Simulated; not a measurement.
# Br8PdGa2, revPBE with spin-orbit coupling: a self-consistent calculation at fixed positions

Program: an electronic-structure code (development build), plane waves with its own PAW datasets. The cell is strained, with displaced atoms. It was generated, and needn't be a real material.

## Input

Lengths are in Å, energies in eV and positions fractional. Keys for the starting density, mixing and convergence are left out.

```yaml
crystal:
  lattice:
    - [6.272487, 3.998177, -5.6e-05]
    - [6.272215, -3.99775, 0.000321]
    - [0.556609, 0.000355, -7.121497]
  atoms:
    - { symbol: Br, position: [0.304499, 0.937635, 0.843151] }
    - { symbol: Br, position: [0.113313, 0.664439, 0.184181] }
    - { symbol: Br, position: [0.694717, 0.094326, 0.173098] }
    - { symbol: Br, position: [0.879092, 0.321579, 0.84038] }
    - { symbol: Br, position: [0.390221, 0.40009, 0.705078] }
    - { symbol: Br, position: [0.623663, 0.614419, 0.281946] }
    - { symbol: Pd, position: [0.021227, 0.992627, 0.021442] }
    - { symbol: Br, position: [0.160553, 0.144938, 0.365567] }
    - { symbol: Br, position: [0.865666, 0.829542, 0.69708] }
    - { symbol: Ga, position: [0.245988, 0.221603, 0.647882] }
    - { symbol: Ga, position: [0.794229, 0.791948, 0.329004] }
kpoints:
  mp_grid: { grid: [3, 3, 3], shift: [0.0, 0.0, 0.5] }
magnetization:
  noncollinear: true
  spin_orbit: true
scf:
  occupations: { method: fermi_dirac }
hamiltonian:
  pseudopotentials: { kind: paw_fr }
  xc: revpbe
basis:
  ecutwfc: 420
```

## Result

- Free energy: -36864.8068 eV per cell, -3351.3461 eV per atom (its zero depends on the PAW datasets)
- Energy extrapolated to zero smearing: -36864.8046 eV per cell
- Valence electrons: 100
- k-points at the start of the run: 14
- Spin: spinor wavefunctions, with every site's spin moment under 0.01 μB

Electrons near each atom are the smooth valence density's integral over a sphere (radii in Å: Br 1.40, Pd 1.40, Ga 1.40). The spheres may overlap, only waves up to 11 Å⁻¹ are summed, and the values aren't ionic charges.

| Atom | Electrons |
|---|---|
| Br 1 | 6.27 |
| Br 2 | 6.15 |
| Br 3 | 6.19 |
| Br 4 | 6.03 |
| Br 5 | 6.24 |
| Br 6 | 6.14 |
| Pd 7 | 17.43 |
| Br 8 | 6.09 |
| Br 9 | 5.99 |
| Ga 10 | 12.33 |
| Ga 11 | 12.20 |

Long-wave Fourier components of the smooth valence density, as its integral over the cell times exp(-iG·r), in electrons:

| h k l | d, Å | Re | Im |
|---|---|---|---|
| 0 0 1 | 7.122 | 6.35 | -2.70 |
| 1 0 0 | 6.737 | 22.9 | -2.51 |
| 0 1 0 | 6.737 | 23.4 | 0.26 |
| 1 1 0 | 6.253 | -2.95 | 2.04 |
| 1 0 1 | 5.000 | 33.6 | -2.19 |
| 0 1 1 | 5.000 | 34.4 | 0.05 |
| 1 1 1 | 4.892 | 34.2 | -4.70 |
| 0 1 -1 | 4.795 | -6.86 | 4.90 |
| 1 0 -1 | 4.795 | -5.72 | 5.11 |
| 1 1 -1 | 4.527 | 22.1 | -0.35 |
| 1 -1 0 | 3.998 | 36.6 | -6.01 |
| 2 1 0 | 3.697 | -0.77 | 1.40 |
| 1 2 0 | 3.696 | -4.12 | -1.04 |
| 0 0 2 | 3.561 | -13.0 | -2.77 |

This state isn't known to be the ground state.
